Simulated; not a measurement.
# V, PBE: a self-consistent calculation at fixed positions

Program: an electronic-structure code (development build), plane waves with its own PAW datasets. The cell is a known structure type with other elements put in, then strained and with its atoms displaced. It was generated, and needn't be a real material.

## Input

Lengths are in Å, energies in eV and positions fractional. Keys for the starting density, mixing and convergence are left out.

```yaml
crystal:
  lattice:
    - [0.009062, 1.996622, 1.979584]
    - [1.965649, 0.012938, 1.975708]
    - [1.933728, 1.960825, 0.044858]
  atoms:
    - { symbol: V, position: [0.032718, 0.994513, 0.990244] }
kpoints:
  mp_grid: { grid: [8, 8, 8], shift: [0.0, 0.0, 0.0] }
magnetization:
  spin_polarized: false
scf:
  occupations: { method: fermi_dirac }
  lower_state_search: "off"
hamiltonian:
  pseudopotentials: { kind: paw }
  xc: pbe
basis:
  ecutwfc: 420
```

## Result

- Free energy: -2912.1528 eV per cell, -2912.1528 eV per atom (its zero depends on the PAW datasets)
- Energy extrapolated to zero smearing: -2912.1194 eV per cell
- Valence electrons: 13
- k-points at the start of the run: 260
- Spin: not polarised

Electrons near each atom are the smooth valence density's integral over a sphere (radii in Å: V 1.40). The spheres may overlap, only waves up to 11 Å⁻¹ are summed, and the values aren't ionic charges.

| Atom | Electrons |
|---|---|
| V 1 | 12.24 |

Long-wave Fourier components of the smooth valence density, as its integral over the cell times exp(-iG·r), in electrons:

| h k l | d, Å | Re | Im |
|---|---|---|---|
| 1 1 1 | 2.286 | 6.50 | -0.72 |
| 1 0 0 | 2.271 | 6.36 | -1.33 |
| 0 1 0 | 2.266 | 6.47 | 0.22 |
| 0 0 1 | 2.217 | 6.31 | 0.39 |
| 1 0 1 | 1.972 | 5.49 | -0.80 |
| 1 1 0 | 1.954 | 5.41 | -0.94 |
| 0 1 1 | 1.945 | 5.43 | 0.52 |
| 2 1 1 | 1.406 | 3.18 | -1.04 |
| 1 2 1 | 1.393 | 3.28 | -0.25 |
| 1 -1 0 | 1.393 | 3.19 | -0.78 |
| 1 1 2 | 1.376 | 3.19 | -0.15 |
| 0 1 -1 | 1.371 | 3.17 | -0.09 |
| 1 0 -1 | 1.364 | 3.03 | -0.83 |
| 2 0 1 | 1.196 | 2.07 | -0.76 |

This state isn't known to be the ground state.
